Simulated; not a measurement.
# CsI, PBE: a self-consistent calculation at fixed positions

Program: an electronic-structure code (development build), plane waves with its own PAW datasets. The cell is a known structure type with other elements put in, then strained and with its atoms displaced. It was generated, and needn't be a real material.

## Input

Lengths are in Å, energies in eV and positions fractional. Keys for the starting density, mixing and convergence are left out.

```yaml
crystal:
  lattice:
    - [-0.20441, 3.80812, 3.787107]
    - [3.619185, -0.147487, 3.730184]
    - [3.584751, 3.716763, -0.113052]
  atoms:
    - { symbol: Cs, position: [0.971734, 0.966003, 0.037022] }
    - { symbol: I, position: [0.520388, 0.518093, 0.470481] }
kpoints:
  mp_grid: { grid: [4, 4, 4], shift: [0.5, 0.5, 0.0] }
magnetization:
  spin_polarized: false
scf:
  occupations: { method: fermi_dirac }
  lower_state_search: "off"
hamiltonian:
  pseudopotentials: { kind: paw }
  xc: pbe
basis:
  ecutwfc: 420
```

## Result

- Free energy: -13186.6648 eV per cell, -6593.3324 eV per atom (its zero depends on the PAW datasets)
- Energy extrapolated to zero smearing: -13186.6648 eV per cell
- Valence electrons: 26
- k-points at the start of the run: 32
- Spin: not polarised

Electrons near each atom are the smooth valence density's integral over a sphere (radii in Å: Cs 1.40, I 1.40). The spheres may overlap, only waves up to 11 Å⁻¹ are summed, and the values aren't ionic charges.

| Atom | Electrons |
|---|---|
| Cs 1 | 6.70 |
| I 2 | 15.15 |

Long-wave Fourier components of the smooth valence density, as its integral over the cell times exp(-iG·r), in electrons:

| h k l | d, Å | Re | Im |
|---|---|---|---|
| 1 0 0 | 4.506 | -8.03 | 2.64 |
| 0 1 0 | 4.413 | -8.05 | 2.60 |
| 0 0 1 | 4.360 | -7.91 | -3.60 |
| 1 1 1 | 4.188 | -7.95 | 1.50 |
| 1 0 1 | 3.830 | 16.6 | 0.46 |
| 1 1 0 | 3.812 | 15.9 | -1.25 |
| 0 1 1 | 3.696 | 16.1 | 0.78 |
| 1 -1 0 | 2.749 | 11.8 | -0.23 |
| 0 1 -1 | 2.725 | 11.0 | -1.69 |
| 1 0 -1 | 2.716 | 10.9 | -1.90 |
| 2 1 1 | 2.679 | 11.1 | -0.91 |
| 1 2 1 | 2.595 | 10.6 | -0.73 |
| 1 1 2 | 2.579 | 10.7 | 0.97 |
| 1 -1 1 | 2.344 | -6.28 | -1.73 |

This state isn't known to be the ground state.
